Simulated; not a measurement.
# Tl2P2O8, PBE: a self-consistent calculation at fixed positions

Program: an electronic-structure code (development build), plane waves with its own PAW datasets. The cell is a slab in vacuum. It was generated, and needn't be a real material.

## Input

Lengths are in Å, energies in eV and positions fractional. Keys for the starting density, mixing and convergence are left out.

```yaml
crystal:
  lattice:
    - [8.462719, 0.0, 0.0]
    - [-0.340623, -4.807754, 0.0]
    - [0.0, 0.0, 16.89433]
  atoms:
    - { symbol: Tl, position: [0.063985, 0.16015, 0.055372] }
    - { symbol: Tl, position: [0.604714, 0.767608, 0.091079] }
    - { symbol: P, position: [0.776826, 0.266118, 0.208787] }
    - { symbol: P, position: [0.223388, 0.630744, 0.16438] }
    - { symbol: O, position: [0.60752, 0.184624, 0.198247] }
    - { symbol: O, position: [0.866049, 0.76002, 0.024038] }
    - { symbol: O, position: [0.880962, 0.098867, 0.150234] }
    - { symbol: O, position: [0.364037, 0.823623, 0.142085] }
    - { symbol: O, position: [0.817909, 0.560342, 0.183321] }
    - { symbol: O, position: [0.302158, 0.299439, 0.168104] }
    - { symbol: O, position: [0.533929, 0.288607, 0.06648] }
    - { symbol: O, position: [0.093589, 0.677176, 0.101344] }
kpoints:
  mp_grid: { grid: [2, 4, 1], shift: [0.0, 0.0, 0.0] }
magnetization:
  spin_polarized: false
scf:
  occupations: { method: fermi_dirac }
  lower_state_search: "off"
hamiltonian:
  pseudopotentials: { kind: paw }
  xc: pbe
basis:
  ecutwfc: 420
```

## Result

- Free energy: -28924.6964 eV per cell, -2410.3914 eV per atom (its zero depends on the PAW datasets)
- Energy extrapolated to zero smearing: -28924.5456 eV per cell
- Valence electrons: 84
- k-points at the start of the run: 6
- Spin: not polarised

Electrons near each atom are the smooth valence density's integral over a sphere (radii in Å: Tl 1.40, P 1.39, O 0.95). The spheres may overlap, only waves up to 11 Å⁻¹ are summed, and the values aren't ionic charges.

| Atom | Electrons |
|---|---|
| Tl 1 | 11.08 |
| Tl 2 | 10.99 |
| P 3 | 8.57 |
| P 4 | 7.35 |
| O 5 | 5.80 |
| O 6 | 5.25 |
| O 7 | 5.76 |
| O 8 | 5.83 |
| O 9 | 5.79 |
| O 10 | 5.44 |
| O 11 | 5.26 |
| O 12 | 5.74 |

Long-wave Fourier components of the smooth valence density, as its integral over the cell times exp(-iG·r), in electrons:

| h k l | d, Å | Re | Im |
|---|---|---|---|
| 0 0 1 | 16.894 | 56.9 | -52.5 |
| 0 0 2 | 8.447 | 4.70 | -59.7 |
| 1 0 0 | 8.442 | 2.33 | 8.01 |
| 1 0 1 | 7.551 | 9.24 | 5.95 |
| 1 0 -1 | 7.551 | -1.07 | 1.50 |
| 1 0 2 | 5.971 | 8.86 | -0.63 |
| 1 0 -2 | 5.971 | 5.04 | -2.88 |
| 0 0 3 | 5.631 | -23.1 | -29.1 |
| 0 1 0 | 4.808 | 2.81 | -0.85 |
| 1 0 3 | 4.685 | 3.47 | -1.25 |
| 1 0 -3 | 4.685 | 10.9 | 2.81 |
| 0 1 1 | 4.624 | 0.55 | 3.06 |
| 0 1 -1 | 4.624 | 6.83 | 2.84 |
| 1 -1 0 | 4.311 | 3.45 | 2.06 |

This state isn't known to be the ground state.
